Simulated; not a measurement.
# Ag3Cl, PBE: a self-consistent calculation at fixed positions

Program: an electronic-structure code (development build), plane waves with its own PAW datasets. The cell is a known structure type with other elements put in, then strained and with its atoms displaced. It was generated, and needn't be a real material.

## Input

Lengths are in Å, energies in eV and positions fractional. Keys for the starting density, mixing and convergence are left out.

```yaml
crystal:
  lattice:
    - [3.999855, 0.119718, -0.112654]
    - [0.119718, 4.057531, -0.198413]
    - [-0.112654, -0.198413, 3.915866]
  atoms:
    - { symbol: Ag, position: [0.08303, 0.500104, 0.566372] }
    - { symbol: Ag, position: [0.527317, 0.938191, 0.519297] }
    - { symbol: Ag, position: [0.484789, 0.497237, 0.065822] }
    - { symbol: Cl, position: [0.998847, 0.030857, 0.933227] }
kpoints:
  mp_grid: { grid: [5, 5, 5], shift: [0.5, 0.0, 0.5] }
magnetization:
  spin_polarized: false
scf:
  occupations: { method: fermi_dirac }
  lower_state_search: "off"
hamiltonian:
  pseudopotentials: { kind: paw }
  xc: pbe
basis:
  ecutwfc: 420
```

## Result

- Free energy: -23849.0975 eV per cell, -5962.2744 eV per atom (its zero depends on the PAW datasets)
- Energy extrapolated to zero smearing: -23849.0946 eV per cell
- Valence electrons: 64
- k-points at the start of the run: 63
- Spin: not polarised

Electrons near each atom are the smooth valence density's integral over a sphere (radii in Å: Ag 1.40, Cl 1.28). The spheres may overlap, only waves up to 11 Å⁻¹ are summed, and the values aren't ionic charges.

| Atom | Electrons |
|---|---|
| Ag 1 | 18.34 |
| Ag 2 | 18.32 |
| Ag 3 | 18.34 |
| Cl 4 | 6.36 |

Long-wave Fourier components of the smooth valence density, as its integral over the cell times exp(-iG·r), in electrons:

| h k l | d, Å | Re | Im |
|---|---|---|---|
| 0 1 0 | 4.038 | -11.5 | 4.56 |
| 1 0 0 | 3.990 | -11.9 | -6.30 |
| 0 0 1 | 3.897 | -10.4 | 3.62 |
| 0 1 -1 | 2.951 | -8.01 | -8.22 |
| 1 1 0 | 2.920 | -7.16 | 4.29 |
| 1 0 -1 | 2.865 | -7.57 | -6.58 |
| 1 -1 0 | 2.763 | -5.42 | 13.8 |
| 1 0 1 | 2.718 | -4.03 | 11.0 |
| 0 1 1 | 2.678 | -8.33 | -2.64 |
| 1 1 -1 | 2.469 | 32.0 | 6.40 |
| 1 -1 1 | 2.287 | 24.5 | -16.2 |
| 1 1 1 | 2.224 | 26.2 | -9.21 |
| 1 -1 -1 | 2.223 | 28.5 | -0.94 |
| 0 2 0 | 2.019 | 24.3 | 5.69 |

This state isn't known to be the ground state.
